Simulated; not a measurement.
# Pb2SrAl2, PBEsol with spin-orbit coupling: a self-consistent calculation at fixed positions

Program: an electronic-structure code (development build), plane waves with its own PAW datasets. The cell matches entry 7222882 of the Crystallography Open Database, at 0.982 times its volume per atom.

## Input

Lengths are in Å, energies in eV and positions fractional. Keys for the starting density, mixing and convergence are left out.

```yaml
crystal:
  lattice:
    - [0.0, 4.432567, 0.0]
    - [4.432567, 0.0, 0.0]
    - [2.216284, 2.216284, -5.560586]
  atoms:
    - { symbol: Pb, position: [0.378, 0.378, 0.244] }
    - { symbol: Pb, position: [0.622, 0.622, 0.756] }
    - { symbol: Sr, position: [0.0, 0.0, 0.0] }
    - { symbol: Al, position: [0.75, 0.25, 0.5] }
    - { symbol: Al, position: [0.25, 0.75, 0.5] }
kpoints:
  mp_grid: { grid: [5, 5, 3], shift: [0.0, 0.0, 0.5] }
magnetization:
  noncollinear: true
  spin_orbit: true
scf:
  occupations: { method: fermi_dirac }
hamiltonian:
  pseudopotentials: { kind: paw_fr }
  xc: pbesol
basis:
  ecutwfc: 420
```

## Result

- Free energy: -28126.2723 eV per cell, -5625.2545 eV per atom (its zero depends on the PAW datasets)
- Energy extrapolated to zero smearing: -28126.2547 eV per cell
- Valence electrons: 44
- k-points at the start of the run: 24
- Spin: spinor wavefunctions, with every site's spin moment under 0.01 μB

Electrons near each atom are the smooth valence density's integral over a sphere (radii in Å: Pb 1.40, Sr 1.40, Al 1.40). The spheres may overlap, only waves up to 11 Å⁻¹ are summed, and the values aren't ionic charges.

| Atom | Electrons |
|---|---|
| Pb 1 | 12.53 |
| Pb 2 | 12.53 |
| Sr 3 | 8.11 |
| Al 4 | 2.26 |
| Al 5 | 2.26 |

Long-wave Fourier components of the smooth valence density, as its integral over the cell times exp(-iG·r), in electrons:

| h k l | d, Å | Re | Im |
|---|---|---|---|
| 0 0 1 | 5.561 | 4.69 | 0.00 |
| 0 1 0 | 4.118 | -7.87 | 0.00 |
| 1 0 0 | 4.118 | -7.87 | 0.00 |
| 0 1 1 | 4.118 | -7.86 | 0.00 |
| 1 0 1 | 4.118 | -7.86 | 0.00 |
| 1 1 1 | 3.134 | 19.4 | 0.00 |
| 1 -1 0 | 3.134 | 19.4 | 0.00 |
| 0 1 2 | 2.844 | 13.7 | 0.00 |
| 1 0 2 | 2.844 | 13.7 | 0.00 |
| 0 1 -1 | 2.844 | 13.7 | 0.00 |
| 1 0 -1 | 2.844 | 13.7 | 0.00 |
| 0 0 2 | 2.780 | -9.08 | 0.00 |
| 1 1 0 | 2.730 | 5.13 | 0.00 |
| 1 1 2 | 2.730 | 5.14 | 0.00 |

This state isn't known to be the ground state.
